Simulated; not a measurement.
# NaBiF3, a composed functional: a self-consistent calculation at fixed positions

Program: an electronic-structure code (development build), plane waves with its own PAW datasets. The cell is a known structure type with other elements put in, at an estimated volume, with no exact symmetry. It was generated, and needn't be a real material.

## Input

Lengths are in Å, energies in eV and positions fractional. Keys for the starting density, mixing and convergence are left out.

```yaml
crystal:
  lattice:
    - [3.97669818, 0.00751504, -0.0663354]
    - [0.00751504, 3.94533705, 0.02238436]
    - [-0.0663354, 0.02238436, 3.90463297]
  atoms:
    - { symbol: Na, position: [0.497154, 0.484716, 0.494701] }
    - { symbol: Bi, position: [0.985509, 0.056333, 0.042402] }
    - { symbol: F, position: [0.543241, 0.978601, 0.015304] }
    - { symbol: F, position: [0.977666, 0.521875, 0.971591] }
    - { symbol: F, position: [0.016704, 0.011241, 0.538924] }
kpoints:
  mp_grid: { grid: [5, 5, 5], shift: [0.5, 0.0, 0.0] }
magnetization:
  spin_polarized: false
scf:
  occupations: { method: fermi_dirac }
  lower_state_search: "off"
hamiltonian:
  pseudopotentials: { kind: paw }
  xc: { exchange: { pbe: 0.12, rpbe: 0.88 }, correlation: lyp }
basis:
  ecutwfc: 420
```

## Result

- Free energy: -16309.3638 eV per cell, -3261.8728 eV per atom (its zero depends on the PAW datasets)
- Energy extrapolated to zero smearing: -16309.3378 eV per cell
- Valence electrons: 45
- k-points at the start of the run: 63
- Spin: not polarised

Electrons near each atom are the smooth valence density's integral over a sphere (radii in Å: Na 1.40, Bi 1.40, F 0.96). The spheres may overlap, only waves up to 11 Å⁻¹ are summed, and the values aren't ionic charges.

| Atom | Electrons |
|---|---|
| Na 1 | 8.41 |
| Bi 2 | 14.19 |
| F 3 | 6.97 |
| F 4 | 6.95 |
| F 5 | 6.95 |

Long-wave Fourier components of the smooth valence density, as its integral over the cell times exp(-iG·r), in electrons:

| h k l | d, Å | Re | Im |
|---|---|---|---|
| 1 0 0 | 3.975 | 8.81 | 2.54 |
| 0 1 0 | 3.945 | 8.08 | -2.94 |
| 0 0 1 | 3.903 | 8.34 | -0.94 |
| 1 0 -1 | 2.833 | 8.30 | 2.42 |
| 1 1 0 | 2.806 | 8.20 | -1.46 |
| 1 -1 0 | 2.794 | 8.44 | 3.00 |
| 0 1 1 | 2.791 | 7.31 | -1.81 |
| 0 1 -1 | 2.759 | 8.60 | 1.72 |
| 1 0 1 | 2.739 | 8.58 | 4.27 |
| 1 -1 -1 | 2.307 | -14.9 | 4.34 |
| 1 1 -1 | 2.295 | -13.8 | 0.20 |
| 1 1 1 | 2.261 | -14.0 | -1.61 |
| 1 -1 1 | 2.239 | -12.6 | 2.57 |
| 2 0 0 | 1.988 | 20.9 | -0.90 |

This state isn't known to be the ground state.
